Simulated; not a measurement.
# Mn5S7, PBE: a self-consistent calculation at fixed positions

Program: an electronic-structure code (development build), plane waves with its own PAW datasets. The cell is a known structure type with other elements put in, then strained and with its atoms displaced. It was generated, and needn't be a real material.

## Input

Lengths are in Å, energies in eV and positions fractional. Keys for the starting density, mixing and convergence are left out.

```yaml
crystal:
  lattice:
    - [0.031352, 3.776407, -0.030835]
    - [5.716278, -1.837203, -0.150717]
    - [2.968751, 0.112658, -9.859035]
  atoms:
    - { symbol: Mn, position: [0.154496, 0.255223, 0.072584] }
    - { symbol: Mn, position: [0.895492, 0.768177, 0.930967] }
    - { symbol: Mn, position: [0.34435, 0.653576, 0.33875] }
    - { symbol: Mn, position: [0.685643, 0.354105, 0.656806] }
    - { symbol: Mn, position: [0.99163, 0.00977, 0.49336] }
    - { symbol: S, position: [0.951524, 0.940085, 0.296263] }
    - { symbol: S, position: [0.004809, 0.045544, 0.71062] }
    - { symbol: S, position: [0.252826, 0.515001, 0.860285] }
    - { symbol: S, position: [0.745984, 0.48097, 0.143262] }
    - { symbol: S, position: [0.343414, 0.68524, 0.55284] }
    - { symbol: S, position: [0.6333, 0.301219, 0.451365] }
    - { symbol: S, position: [0.503952, 0.980627, 0.002472] }
kpoints:
  mp_grid: { grid: [5, 4, 2], shift: [0.5, 0.0, 0.5] }
magnetization:
  spin_polarized: false
scf:
  occupations: { method: fermi_dirac }
  lower_state_search: "off"
hamiltonian:
  pseudopotentials: { kind: paw }
  xc: pbe
basis:
  ecutwfc: 420
```

## Result

- Free energy: -25806.6459 eV per cell, -2150.5538 eV per atom (its zero depends on the PAW datasets)
- Energy extrapolated to zero smearing: -25806.1465 eV per cell
- Valence electrons: 117
- k-points at the start of the run: 20
- Spin: not polarised

Electrons near each atom are the smooth valence density's integral over a sphere (radii in Å: Mn 1.40, S 1.32). The spheres may overlap, only waves up to 11 Å⁻¹ are summed, and the values aren't ionic charges.

| Atom | Electrons |
|---|---|
| Mn 1 | 14.35 |
| Mn 2 | 14.44 |
| Mn 3 | 14.27 |
| Mn 4 | 14.25 |
| Mn 5 | 14.62 |
| S 6 | 5.43 |
| S 7 | 5.35 |
| S 8 | 5.24 |
| S 9 | 5.24 |
| S 10 | 5.31 |
| S 11 | 5.35 |
| S 12 | 5.18 |

Long-wave Fourier components of the smooth valence density, as its integral over the cell times exp(-iG·r), in electrons:

| h k l | d, Å | Re | Im |
|---|---|---|---|
| 0 0 1 | 9.768 | -4.87 | -1.06 |
| 0 1 1 | 5.557 | 1.80 | 1.40 |
| 0 1 0 | 5.440 | -0.34 | 0.20 |
| 0 0 2 | 4.884 | 20.4 | 0.47 |
| 0 1 2 | 4.388 | -19.3 | 2.41 |
| 0 1 -1 | 4.220 | -9.51 | 1.31 |
| 1 0 0 | 3.579 | 14.9 | -0.14 |
| 1 -1 0 | 3.554 | 17.9 | 1.55 |
| 1 0 1 | 3.499 | -8.70 | -1.00 |
| 1 -1 -1 | 3.438 | -8.44 | 0.11 |
| 0 1 3 | 3.289 | -34.3 | 1.44 |
| 0 0 3 | 3.256 | 14.3 | -0.73 |
| 1 -1 1 | 3.250 | 22.5 | -4.48 |
| 1 0 -1 | 3.238 | 22.5 | -5.70 |

This state isn't known to be the ground state.
